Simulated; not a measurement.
# Bi2F6, PBE: a self-consistent calculation at fixed positions

Program: an electronic-structure code (development build), plane waves with its own PAW datasets. The cell is strained, with displaced atoms. It was generated, and needn't be a real material.

## Input

Lengths are in Å, energies in eV and positions fractional. Keys for the starting density, mixing and convergence are left out.

```yaml
crystal:
  lattice:
    - [-2.976661, 0.037783, 2.893235]
    - [2.917841, -0.011824, 2.834414]
    - [-0.049607, 6.115218, 0.025959]
  atoms:
    - { symbol: Bi, position: [0.003074, 0.997695, 0.983521] }
    - { symbol: Bi, position: [0.496467, 0.487378, 0.514671] }
    - { symbol: F, position: [0.008467, 0.991111, 0.49734] }
    - { symbol: F, position: [0.515169, 0.484852, 0.005336] }
    - { symbol: F, position: [0.999862, 0.503147, 0.271151] }
    - { symbol: F, position: [0.525218, 0.006993, 0.750436] }
    - { symbol: F, position: [0.995537, 0.502995, 0.737999] }
    - { symbol: F, position: [0.499383, 0.014377, 0.288638] }
kpoints:
  mp_grid: { grid: [4, 5, 3], shift: [0.0, 0.5, 0.0] }
magnetization:
  spin_polarized: false
scf:
  occupations: { method: methfessel_paxton, width: 0.1019 }
  lower_state_search: "off"
hamiltonian:
  pseudopotentials: { kind: paw }
  xc: pbe
basis:
  ecutwfc: 420
```

## Result

- Free energy: -29643.3339 eV per cell, -3705.4167 eV per atom (its zero depends on the PAW datasets)
- Energy extrapolated to zero smearing: -29643.3339 eV per cell
- Valence electrons: 72
- k-points at the start of the run: 31
- Spin: not polarised

Electrons near each atom are the smooth valence density's integral over a sphere (radii in Å: Bi 1.40, F 0.96). The spheres may overlap, only waves up to 11 Å⁻¹ are summed, and the values aren't ionic charges.

| Atom | Electrons |
|---|---|
| Bi 1 | 12.20 |
| Bi 2 | 12.29 |
| F 3 | 6.66 |
| F 4 | 6.64 |
| F 5 | 6.65 |
| F 6 | 6.69 |
| F 7 | 6.68 |
| F 8 | 6.66 |

Long-wave Fourier components of the smooth valence density, as its integral over the cell times exp(-iG·r), in electrons:

| h k l | d, Å | Re | Im |
|---|---|---|---|
| 0 0 1 | 6.114 | -3.06 | 2.20 |
| 1 0 0 | 4.149 | 0.09 | 0.97 |
| 0 1 0 | 4.066 | 0.01 | -1.47 |
| 1 0 1 | 3.462 | 4.88 | 1.01 |
| 1 0 -1 | 3.405 | 6.82 | 0.78 |
| 0 1 -1 | 3.394 | 5.58 | -0.33 |
| 0 1 1 | 3.378 | 5.09 | 0.35 |
| 0 0 2 | 3.057 | 5.41 | 3.21 |
| 1 -1 0 | 2.946 | 4.43 | -2.57 |
| 1 1 0 | 2.863 | 4.33 | 2.30 |
| 1 -1 1 | 2.672 | 1.27 | 0.84 |
| 1 -1 -1 | 2.638 | 3.05 | -1.07 |
| 1 1 1 | 2.602 | 1.72 | 0.17 |
| 1 1 -1 | 2.585 | 2.72 | -1.80 |

This state isn't known to be the ground state.
